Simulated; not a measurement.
# Ba2Cd2Sb2F2, RPBE: a self-consistent calculation at fixed positions

Program: an electronic-structure code (development build), plane waves with its own PAW datasets. The cell is strained, with displaced atoms. It was generated, and needn't be a real material.

## Input

Lengths are in Å, energies in eV and positions fractional. Keys for the starting density, mixing and convergence are left out.

```yaml
crystal:
  lattice:
    - [4.645429, -0.028264, 0.012479]
    - [-0.028264, 4.691075, 0.020974]
    - [0.026543, 0.044612, 10.089046]
  atoms:
    - { symbol: Ba, position: [0.259857, 0.232304, 0.344772] }
    - { symbol: Ba, position: [0.719118, 0.7594, 0.648139] }
    - { symbol: Cd, position: [0.278572, 0.7348, 0.999505] }
    - { symbol: Cd, position: [0.79107, 0.230001, 0.014564] }
    - { symbol: Sb, position: [0.240945, 0.273011, 0.832949] }
    - { symbol: Sb, position: [0.785608, 0.732503, 0.194772] }
    - { symbol: F, position: [0.249882, 0.740344, 0.517432] }
    - { symbol: F, position: [0.73097, 0.262384, 0.522657] }
kpoints:
  mp_grid: { grid: [4, 4, 2], shift: [0.5, 0.5, 0.5] }
magnetization:
  spin_polarized: false
scf:
  occupations: { method: cold, width: 0.0475 }
  lower_state_search: "off"
hamiltonian:
  pseudopotentials: { kind: paw }
  xc: rpbe
basis:
  ecutwfc: 420
```

## Result

- Free energy: -43059.6957 eV per cell, -5382.4620 eV per atom (its zero depends on the PAW datasets)
- Energy extrapolated to zero smearing: -43059.6957 eV per cell
- Valence electrons: 104
- k-points at the start of the run: 16
- Spin: not polarised

Electrons near each atom are the smooth valence density's integral over a sphere (radii in Å: Ba 1.40, Cd 1.40, Sb 1.40, F 0.96). The spheres may overlap, only waves up to 11 Å⁻¹ are summed, and the values aren't ionic charges.

| Atom | Electrons |
|---|---|
| Ba 1 | 7.32 |
| Ba 2 | 7.35 |
| Cd 3 | 18.71 |
| Cd 4 | 18.71 |
| Sb 5 | 13.19 |
| Sb 6 | 13.17 |
| F 7 | 6.69 |
| F 8 | 6.69 |

Long-wave Fourier components of the smooth valence density, as its integral over the cell times exp(-iG·r), in electrons:

| h k l | d, Å | Re | Im |
|---|---|---|---|
| 0 0 1 | 10.089 | 26.3 | -1.22 |
| 0 0 2 | 5.044 | 26.7 | -3.75 |
| 0 1 0 | 4.691 | -2.39 | 0.17 |
| 1 0 0 | 4.645 | 2.26 | -0.67 |
| 0 1 1 | 4.268 | 9.64 | -2.70 |
| 0 1 -1 | 4.239 | -10.5 | -1.10 |
| 1 0 1 | 4.228 | 16.5 | -5.18 |
| 1 0 -1 | 4.211 | -8.58 | 0.57 |
| 0 1 2 | 3.450 | 20.7 | -2.38 |
| 1 0 2 | 3.426 | 24.4 | -3.57 |
| 0 1 -2 | 3.420 | -18.7 | -1.42 |
| 1 0 -2 | 3.408 | -26.8 | -1.81 |
| 0 0 3 | 3.363 | 7.22 | 6.01 |
| 1 -1 0 | 3.321 | -12.2 | 7.57 |

This state isn't known to be the ground state.
